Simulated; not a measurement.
# Ba3Sb2Cl2O5, a composed functional: a self-consistent calculation at fixed positions

Program: an electronic-structure code (development build), plane waves with its own PAW datasets. The cell is a known structure type with other elements put in, then strained and with its atoms displaced. It was generated, and needn't be a real material.

## Input

Lengths are in Å, energies in eV and positions fractional. Keys for the starting density, mixing and convergence are left out.

```yaml
crystal:
  lattice:
    - [-0.048552, 4.236763, -0.068875]
    - [4.248045, -0.048552, -0.039429]
    - [2.215769, 2.296777, -12.757312]
  atoms:
    - { symbol: Ba, position: [0.513686, 0.47937, 0.01912] }
    - { symbol: Ba, position: [0.372858, 0.357842, 0.336197] }
    - { symbol: Ba, position: [0.662645, 0.713555, 0.686422] }
    - { symbol: Sb, position: [0.058787, 0.055653, 0.845781] }
    - { symbol: Sb, position: [0.91189, 0.874187, 0.153657] }
    - { symbol: Cl, position: [0.292736, 0.169235, 0.581355] }
    - { symbol: Cl, position: [0.7987, 0.824686, 0.399047] }
    - { symbol: O, position: [0.59433, 0.125155, 0.801378] }
    - { symbol: O, position: [0.091813, 0.618328, 0.829889] }
    - { symbol: O, position: [0.458438, 0.861607, 0.177312] }
    - { symbol: O, position: [0.839933, 0.36083, 0.175014] }
    - { symbol: O, position: [0.00057, 0.024121, 0.985121] }
kpoints:
  mp_grid: { grid: [4, 4, 2], shift: [0.5, 0.0, 0.0] }
magnetization:
  spin_polarized: false
scf:
  occupations: { method: gaussian, width: 0.0115 }
  lower_state_search: "off"
hamiltonian:
  pseudopotentials: { kind: paw }
  xc: { exchange: r2scan, correlation: pbe }
basis:
  ecutwfc: 500
```

## Result

- Free energy: -35910.9332 eV per cell, -2992.5778 eV per atom (its zero depends on the PAW datasets)
- Energy extrapolated to zero smearing: -35910.9332 eV per cell
- Valence electrons: 104
- k-points at the start of the run: 16
- Spin: not polarised

Electrons near each atom are the smooth valence density's integral over a sphere (radii in Å: Ba 1.40, Sb 1.40, Cl 1.28, O 0.95). The spheres may overlap, only waves up to 11 Å⁻¹ are summed, and the values aren't ionic charges.

| Atom | Electrons |
|---|---|
| Ba 1 | 7.37 |
| Ba 2 | 7.38 |
| Ba 3 | 7.42 |
| Sb 4 | 13.91 |
| Sb 5 | 13.53 |
| Cl 6 | 6.31 |
| Cl 7 | 6.31 |
| O 8 | 5.72 |
| O 9 | 5.78 |
| O 10 | 5.80 |
| O 11 | 5.74 |
| O 12 | 5.90 |

Long-wave Fourier components of the smooth valence density, as its integral over the cell times exp(-iG·r), in electrons:

| h k l | d, Å | Re | Im |
|---|---|---|---|
| 0 0 1 | 12.697 | 21.8 | -0.38 |
| 0 0 2 | 6.348 | -14.8 | 0.11 |
| 0 0 3 | 4.232 | -19.5 | -4.19 |
| 0 1 1 | 4.202 | 13.8 | 6.64 |
| 1 0 1 | 4.199 | 21.9 | 5.74 |
| 0 1 0 | 4.176 | 17.7 | 3.44 |
| 1 0 0 | 4.155 | 10.7 | 6.03 |
| 1 0 2 | 3.837 | 9.11 | 1.83 |
| 0 1 2 | 3.825 | 6.04 | -2.71 |
| 0 1 -1 | 3.767 | 1.10 | -3.02 |
| 1 0 -1 | 3.739 | 5.27 | 0.18 |
| 1 0 3 | 3.305 | -6.94 | 1.22 |
| 0 1 3 | 3.289 | -7.66 | -0.87 |
| 0 1 -2 | 3.228 | -9.85 | -4.84 |

This state isn't known to be the ground state.
